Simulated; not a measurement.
# ReBr6K2, a composed functional: a self-consistent calculation at fixed positions

Program: an electronic-structure code (development build), plane waves with its own PAW datasets. The cell is a slab in vacuum. It was generated, and needn't be a real material.

## Input

Lengths are in Å, energies in eV and positions fractional. Keys for the starting density, mixing and convergence are left out.

```yaml
crystal:
  lattice:
    - [7.401574, 0.0, 0.0]
    - [-0.224699, -7.254684, 0.0]
    - [0.0, 0.0, 19.82685544]
  atoms:
    - { symbol: Re, position: [0.890184, 0.143415, 0.43040544] }
    - { symbol: Br, position: [0.11638, 0.343966, 0.42871145] }
    - { symbol: Br, position: [0.901754, 0.141607, 0.56033263] }
    - { symbol: Br, position: [0.649503, 0.869178, 0.42987587] }
    - { symbol: Br, position: [0.403588, 0.629915, 0.57128855] }
    - { symbol: Br, position: [0.664127, 0.361363, 0.43982686] }
    - { symbol: Br, position: [0.108741, 0.871668, 0.43094119] }
    - { symbol: K, position: [0.901085, 0.643009, 0.55662414] }
    - { symbol: K, position: [0.374459, 0.13372, 0.56863067] }
kpoints:
  mp_grid: { grid: [3, 3, 1], shift: [0.0, 0.0, 0.0] }
magnetization:
  spin_polarized: false
scf:
  occupations: { method: fermi_dirac }
  lower_state_search: "off"
hamiltonian:
  pseudopotentials: { kind: paw }
  xc:
    exchange: { pbe: { weight: 1.0, kappa: 0.747, mu: 0.2297 } }
    correlation: pbe
efield:
  axis: 3
  dipole_correction: true
basis:
  ecutwfc: 420
```

## Result

- Free energy: -30690.9995 eV per cell, -3410.1111 eV per atom (its zero depends on the PAW datasets)
- Energy extrapolated to zero smearing: -30690.8294 eV per cell
- Valence electrons: 75
- k-points at the start of the run: 5
- Spin: not polarised

Electrons near each atom are the smooth valence density's integral over a sphere (radii in Å: Re 1.40, Br 1.40, K 1.40). The spheres may overlap, only waves up to 11 Å⁻¹ are summed, and the values aren't ionic charges.

| Atom | Electrons |
|---|---|
| Re 1 | 13.69 |
| Br 2 | 6.33 |
| Br 3 | 6.07 |
| Br 4 | 6.03 |
| Br 5 | 6.02 |
| Br 6 | 6.18 |
| Br 7 | 6.07 |
| K 8 | 7.78 |
| K 9 | 7.77 |

Long-wave Fourier components of the smooth valence density, as the integral over the cell of the density times exp(-iG·r), in electrons:

| h k l | d, Å | Re | Im |
|---|---|---|---|
| 0 0 1 | 19.827 | -67.2 | -5.40 |
| 0 0 2 | 9.913 | 46.7 | 8.94 |
| 1 0 0 | 7.398 | 13.3 | 9.62 |
| 0 1 0 | 7.255 | 9.17 | -10.8 |
| 1 0 1 | 6.931 | -7.00 | -14.9 |
| 1 0 -1 | 6.931 | -17.3 | -2.98 |
| 0 1 1 | 6.813 | -12.4 | 5.61 |
| 0 1 -1 | 6.813 | -3.78 | 13.8 |
| 0 0 3 | 6.609 | -19.8 | -9.60 |
| 1 0 2 | 5.929 | 0.18 | 17.1 |
| 1 0 -2 | 5.929 | 17.8 | -2.94 |
| 0 1 2 | 5.854 | 12.9 | 0.22 |
| 0 1 -2 | 5.854 | -2.30 | -13.8 |
| 1 -1 0 | 5.262 | 1.41 | 8.68 |

This state isn't known to be the ground state.
